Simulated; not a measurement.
# Ni2Br4, r2SCAN: a self-consistent calculation at fixed positions

Program: an electronic-structure code (development build), plane waves with its own PAW datasets. The cell is strained, with displaced atoms. It was generated, and needn't be a real material.

## Input

Lengths are in Å, energies in eV and positions fractional. Keys for the starting density, mixing and convergence are left out.

```yaml
crystal:
  lattice:
    - [5.557813, 3.247494, 0.026021]
    - [-1.824081, 3.198091, 0.005867]
    - [1.869182, 1.103218, 6.077448]
  atoms:
    - { symbol: Ni, position: [0.997831, 0.008917, 0.013211] }
    - { symbol: Ni, position: [0.503761, 0.54369, 0.01716] }
    - { symbol: Br, position: [0.249451, 0.534586, 0.744194] }
    - { symbol: Br, position: [0.766178, 0.970318, 0.759142] }
    - { symbol: Br, position: [0.250195, 0.997561, 0.253148] }
    - { symbol: Br, position: [0.740165, 0.53001, 0.24859] }
kpoints:
  mp_grid: { grid: [3, 5, 3], shift: [0.5, 0.0, 0.0] }
magnetization:
  spin_polarized: false
scf:
  occupations: { method: fermi_dirac }
  lower_state_search: "off"
hamiltonian:
  pseudopotentials: { kind: paw }
  xc: r2scan
basis:
  ecutwfc: 500
```

## Result

- Free energy: -22863.4911 eV per cell, -3810.5819 eV per atom (its zero depends on the PAW datasets)
- Energy extrapolated to zero smearing: -22863.2951 eV per cell
- Valence electrons: 64
- k-points at the start of the run: 23
- Spin: not polarised

Electrons near each atom are the smooth valence density's integral over a sphere (radii in Å: Ni 1.38, Br 1.40). The spheres may overlap, only waves up to 11 Å⁻¹ are summed, and the values aren't ionic charges.

| Atom | Electrons |
|---|---|
| Ni 1 | 17.18 |
| Ni 2 | 17.23 |
| Br 3 | 6.00 |
| Br 4 | 6.05 |
| Br 5 | 6.06 |
| Br 6 | 6.09 |

Long-wave Fourier components of the smooth valence density, as the integral over the cell of the density times exp(-iG·r), in electrons:

| h k l | d, Å | Re | Im |
|---|---|---|---|
| 0 0 1 | 6.069 | 33.0 | -3.12 |
| 1 0 0 | 6.053 | 0.24 | 0.56 |
| 1 0 1 | 5.276 | 0.15 | 2.52 |
| 0 1 0 | 3.682 | 0.61 | 5.52 |
| 1 0 2 | 3.180 | -0.29 | 1.30 |
| 2 0 1 | 3.174 | 26.5 | -2.84 |
| 1 1 0 | 3.158 | 27.1 | -4.71 |
| 0 1 1 | 3.152 | 0.47 | 3.24 |
| 0 1 -1 | 3.143 | 0.99 | 2.75 |
| 1 -1 0 | 3.133 | 28.0 | 4.28 |
| 0 0 2 | 3.034 | 15.2 | -5.01 |
| 1 1 1 | 3.034 | 14.5 | -6.33 |
| 2 0 0 | 3.026 | 15.7 | -0.06 |
| 1 -1 1 | 3.005 | 16.0 | 1.37 |

This state isn't known to be the ground state. Spin polarisation was switched off, and a magnetic state may lie much lower.
